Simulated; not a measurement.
# CrF6K2, a composed functional: a self-consistent calculation at fixed positions

Program: an electronic-structure code (development build), plane waves with its own PAW datasets. The cell is a known structure type with other elements put in, at an estimated volume. It was generated, and needn't be a real material.

## Input

Lengths are in Å, energies in eV and positions fractional. Keys for the starting density, mixing and convergence are left out.

```yaml
crystal:
  lattice:
    - [2.98563707, 5.17127082, 0.0]
    - [-2.98563707, 5.17127082, 0.0]
    - [0.0, 0.0, 4.69124612]
  atoms:
    - { symbol: Cr, position: [0.0, 0.0, 0.0] }
    - { symbol: F, position: [0.136, 0.728, 0.2] }
    - { symbol: F, position: [0.136, 0.136, 0.2] }
    - { symbol: F, position: [0.728, 0.136, 0.2] }
    - { symbol: F, position: [0.864, 0.272, 0.8] }
    - { symbol: F, position: [0.272, 0.864, 0.8] }
    - { symbol: F, position: [0.864, 0.864, 0.8] }
    - { symbol: K, position: [0.33333, 0.33334, 0.69] }
    - { symbol: K, position: [0.66667, 0.66666, 0.31] }
kpoints:
  mp_grid: { grid: [4, 4, 4], shift: [0.0, 0.0, 0.5] }
magnetization:
  spin_polarized: false
scf:
  occupations: { method: fermi_dirac, width: 0.0343 }
  lower_state_search: "off"
hamiltonian:
  pseudopotentials: { kind: paw }
  xc: { exchange: { b88: 0.6, pbe: 0.4 }, correlation: lyp }
basis:
  ecutwfc: 420
```

## Result

- Free energy: -11332.1884 eV per cell, -1259.1320 eV per atom (its zero depends on the PAW datasets)
- Energy extrapolated to zero smearing: -11332.1387 eV per cell
- Valence electrons: 74
- k-points at the start of the run: 10
- Spin: not polarised

Electrons near each atom are the smooth valence density's integral over a sphere (radii in Å: Cr 1.40, F 0.96, K 1.40). The spheres may overlap, only waves up to 11 Å⁻¹ are summed, and the values aren't ionic charges.

| Atom | Electrons |
|---|---|
| Cr 1 | 18.06 |
| F 2 | 6.80 |
| F 3 | 6.80 |
| F 4 | 6.80 |
| F 5 | 6.80 |
| F 6 | 6.80 |
| F 7 | 6.80 |
| K 8 | 7.78 |
| K 9 | 7.78 |

Long-wave Fourier components of the smooth valence density, as the integral over the cell of the density times exp(-iG·r), in electrons:

| h k l | d, Å | Re | Im |
|---|---|---|---|
| 0 1 0 | 5.171 | 20.0 | 0.00 |
| 1 0 0 | 5.171 | 20.0 | 0.00 |
| 1 1 0 | 5.171 | 20.0 | 0.00 |
| 0 0 1 | 4.691 | 18.2 | 0.00 |
| 0 1 1 | 3.475 | 19.6 | 0.00 |
| 0 1 -1 | 3.475 | 12.9 | 0.00 |
| 1 0 1 | 3.475 | 19.6 | 0.00 |
| 1 0 -1 | 3.475 | 12.9 | 0.00 |
| 1 1 1 | 3.475 | 12.9 | 0.00 |
| 1 1 -1 | 3.475 | 19.6 | 0.00 |
| 1 2 0 | 2.986 | 11.7 | 0.00 |
| 1 -1 0 | 2.986 | 11.7 | 0.00 |
| 2 1 0 | 2.986 | 11.7 | 0.00 |
| 0 2 0 | 2.586 | -8.54 | 0.00 |

This state isn't known to be the ground state. Spin polarisation was switched off, and a magnetic state may lie much lower.
